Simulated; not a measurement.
# Fe2SnV, a composed functional: a self-consistent calculation at fixed positions

Program: an electronic-structure code (development build), plane waves with its own PAW datasets. The cell is a known structure type with other elements put in, at an estimated volume. It was generated, and needn't be a real material.

## Input

Lengths are in Å, energies in eV and positions fractional. Keys for the starting density, mixing and convergence are left out.

```yaml
crystal:
  lattice:
    - [0.0, 3.009906, 3.009906]
    - [3.009906, 0.0, 3.009906]
    - [3.009906, 3.009906, 0.0]
  atoms:
    - { symbol: Fe, position: [0.25, 0.25, 0.25], spin: 4.0 }
    - { symbol: Fe, position: [0.75, 0.75, 0.75], spin: 4.0 }
    - { symbol: Sn, position: [0.0, 0.0, 0.0], spin: 0.0 }
    - { symbol: V, position: [0.5, 0.5, 0.5], spin: 2.0 }
kpoints:
  mp_grid: { grid: [5, 5, 5], shift: [0, 0, 0] }
magnetization:
  spin_polarized: true
scf:
  occupations: { method: fermi_dirac }
hamiltonian:
  pseudopotentials: { kind: paw }
  xc:
    exchange: pbe
    correlation: pbe
    exx: { coeff: 0.365, omega: 0.236 }
basis:
  ecutwfc: 420
```

## Result

- Free energy: -17897.9238 eV per cell, -4474.4810 eV per atom (its zero depends on the PAW datasets)
- Energy extrapolated to zero smearing: -17897.9112 eV per cell
- Valence electrons: 59
- k-points at the start of the run: 10
- Spin: collinear
- Total spin moment of the cell: about 3.2 μB

Electrons near each atom are the smooth valence density's integral over a sphere (radii in Å: Fe 1.40, Sn 1.40, V 1.40). The spheres may overlap, only waves up to 11 Å⁻¹ are summed, and the values aren't ionic charges. The spin moments are the program's own, from other spheres that don't overlap.

| Atom | Electrons | Spin moment, μB |
|---|---|---|
| Fe 1 | 15.93 | 2.72 |
| Fe 2 | 15.83 | 3.11 |
| Sn 3 | 12.80 | 0.02 |
| V 4 | 12.36 | -2.14 |

Long-wave Fourier components of the smooth valence density, as the integral over the cell of the density times exp(-iG·r), in electrons:

| h k l | d, Å | Re | Im |
|---|---|---|---|
| 0 0 1 | 3.475 | 0.00 | -0.07 |
| 0 1 0 | 3.475 | 0.00 | -0.07 |
| 1 0 0 | 3.475 | 0.00 | -0.07 |
| 1 1 1 | 3.475 | 0.00 | 0.07 |
| 0 1 1 | 3.010 | -6.38 | 0.00 |
| 1 0 1 | 3.010 | -6.38 | 0.00 |
| 1 1 0 | 3.010 | -6.38 | -0.01 |
| 1 2 1 | 2.128 | 29.6 | -0.01 |
| 2 1 1 | 2.128 | 29.6 | -0.01 |
| 0 1 -1 | 2.128 | 29.6 | -0.01 |
| 1 0 -1 | 2.128 | 29.6 | -0.01 |
| 1 1 2 | 2.128 | 29.6 | 0.00 |
| 1 -1 0 | 2.128 | 29.4 | 0.00 |
| 0 1 2 | 1.815 | -0.46 | -0.02 |

This state isn't known to be the ground state.
